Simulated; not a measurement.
# Ni6Mo2, PBE: a self-consistent calculation at fixed positions

Program: an electronic-structure code (development build), plane waves with its own PAW datasets. The cell is strained, with displaced atoms. It was generated, and needn't be a real material.

## Input

Lengths are in Å, energies in eV and positions fractional. Keys for the starting density, mixing and convergence are left out.

```yaml
crystal:
  lattice:
    - [5.072401, -0.059739, 0.068714]
    - [-0.049877, 4.118513, 0.1108]
    - [0.060355, 0.116565, 4.487195]
  atoms:
    - { symbol: Ni, position: [0.248767, 0.014281, 0.157375] }
    - { symbol: Ni, position: [0.750953, 0.982011, 0.161697] }
    - { symbol: Ni, position: [0.768785, 0.485722, 0.853132] }
    - { symbol: Ni, position: [0.255065, 0.492878, 0.826756] }
    - { symbol: Ni, position: [0.031453, 0.482264, 0.345394] }
    - { symbol: Ni, position: [0.509976, 0.001822, 0.655892] }
    - { symbol: Mo, position: [0.020973, 0.024937, 0.673077] }
    - { symbol: Mo, position: [0.512457, 0.504696, 0.355491] }
kpoints:
  mp_grid: { grid: [4, 5, 4], shift: [0.0, 0.0, 0.0] }
magnetization:
  spin_polarized: false
scf:
  occupations: { method: fermi_dirac }
  lower_state_search: "off"
hamiltonian:
  pseudopotentials: { kind: paw }
  xc: pbe
basis:
  ecutwfc: 420
```

## Result

- Free energy: -44950.6166 eV per cell, -5618.8271 eV per atom (its zero depends on the PAW datasets)
- Energy extrapolated to zero smearing: -44950.5029 eV per cell
- Valence electrons: 136
- k-points at the start of the run: 42
- Spin: not polarised

Electrons near each atom are the smooth valence density's integral over a sphere (radii in Å: Ni 1.38, Mo 1.40). The spheres may overlap, only waves up to 11 Å⁻¹ are summed, and the values aren't ionic charges.

| Atom | Electrons |
|---|---|
| Ni 1 | 18.10 |
| Ni 2 | 18.09 |
| Ni 3 | 18.07 |
| Ni 4 | 18.21 |
| Ni 5 | 18.20 |
| Ni 6 | 18.18 |
| Mo 7 | 13.00 |
| Mo 8 | 12.93 |

Long-wave Fourier components of the smooth valence density, as the integral over the cell of the density times exp(-iG·r), in electrons:

| h k l | d, Å | Re | Im |
|---|---|---|---|
| 1 0 0 | 5.070 | 1.27 | -2.86 |
| 0 0 1 | 4.481 | 4.71 | 1.06 |
| 0 1 0 | 4.113 | -0.09 | -4.87 |
| 1 0 1 | 3.405 | 2.32 | -5.52 |
| 1 0 -1 | 3.312 | 2.26 | 11.3 |
| 1 -1 0 | 3.234 | -9.72 | 5.06 |
| 1 1 0 | 3.156 | -15.2 | -0.98 |
| 0 1 1 | 3.114 | 3.39 | -9.87 |
| 0 1 -1 | 2.953 | -0.58 | 11.0 |
| 1 1 1 | 2.654 | 5.92 | 0.06 |
| 1 -1 -1 | 2.653 | 6.01 | -0.95 |
| 1 -1 1 | 2.593 | 8.25 | -7.76 |
| 2 0 0 | 2.535 | -13.3 | -5.32 |
| 1 1 -1 | 2.512 | 5.49 | -3.79 |

This state isn't known to be the ground state. Spin polarisation was switched off, and a magnetic state may lie much lower.
